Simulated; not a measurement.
# MgCl2O2H4, a composed functional: a self-consistent calculation at fixed positions

Program: an electronic-structure code (development build), plane waves with its own PAW datasets. The cell comes from a database entry, at a slightly scaled volume.

## Input

Lengths are in Å, energies in eV and positions fractional. Keys for the starting density, mixing and convergence are left out.

```yaml
crystal:
  lattice:
    - [3.690368, 4.270219, 0.0]
    - [3.690368, -4.270219, 0.0]
    - [0.567644, 0.0, -3.600239]
  atoms:
    - { symbol: Mg, position: [0.0, 0.0, 0.0] }
    - { symbol: Cl, position: [0.2441, 0.2441, 0.4297] }
    - { symbol: Cl, position: [0.7559, 0.7559, 0.5703] }
    - { symbol: O, position: [0.2363, 0.7637, 0.0] }
    - { symbol: O, position: [0.7637, 0.2363, 0.0] }
    - { symbol: H, position: [0.390414, 0.770499, 0.852232] }
    - { symbol: H, position: [0.229501, 0.609586, 0.147768] }
    - { symbol: H, position: [0.609586, 0.229501, 0.147768] }
    - { symbol: H, position: [0.770499, 0.390414, 0.852232] }
kpoints:
  mp_grid: { grid: [3, 3, 5], shift: [0.5, 0.5, 0.0] }
magnetization:
  spin_polarized: false
scf:
  occupations: { method: fermi_dirac, width: 0.0489 }
  lower_state_search: "off"
hamiltonian:
  pseudopotentials: { kind: paw }
  xc: { exchange: { slater: 0.28, pbe: 0.72 }, correlation: pbesol }
basis:
  ecutwfc: 420
```

## Result

- Free energy: -5247.1724 eV per cell, -583.0192 eV per atom (its zero depends on the PAW datasets)
- Energy extrapolated to zero smearing: -5247.1724 eV per cell
- Valence electrons: 40
- k-points at the start of the run: 16
- Spin: not polarised

Electrons near each atom are the smooth valence density's integral over a sphere (radii in Å: Mg 1.40, Cl 1.28, O 0.95, H 0.66). The spheres may overlap, only waves up to 11 Å⁻¹ are summed, and the values aren't ionic charges.

| Atom | Electrons |
|---|---|
| Mg 1 | 9.25 |
| Cl 2 | 6.24 |
| Cl 3 | 6.24 |
| O 4 | 6.02 |
| O 5 | 6.02 |
| H 6 | 1.04 |
| H 7 | 1.04 |
| H 8 | 1.04 |
| H 9 | 1.04 |

Long-wave Fourier components of the smooth valence density, as its integral over the cell times exp(-iG·r), in electrons:

| h k l | d, Å | Re | Im |
|---|---|---|---|
| 0 1 0 | 5.545 | 9.06 | 0.00 |
| 1 0 0 | 5.545 | 9.06 | 0.00 |
| 1 -1 0 | 4.270 | 5.73 | 0.00 |
| 1 1 0 | 3.645 | 9.98 | 0.00 |
| 0 0 1 | 3.600 | 10.9 | 0.00 |
| 0 1 1 | 3.197 | 3.79 | 0.00 |
| 1 0 1 | 3.197 | 3.79 | 0.00 |
| 0 1 -1 | 2.868 | 10.2 | 0.00 |
| 1 0 -1 | 2.868 | 10.2 | 0.00 |
| 1 1 1 | 2.788 | 22.5 | 0.00 |
| 0 2 0 | 2.772 | -8.60 | 0.00 |
| 2 0 0 | 2.772 | -8.60 | 0.00 |
| 1 -1 1 | 2.752 | -8.00 | 0.00 |
| 1 -1 -1 | 2.752 | -8.00 | 0.00 |

This state isn't known to be the ground state.
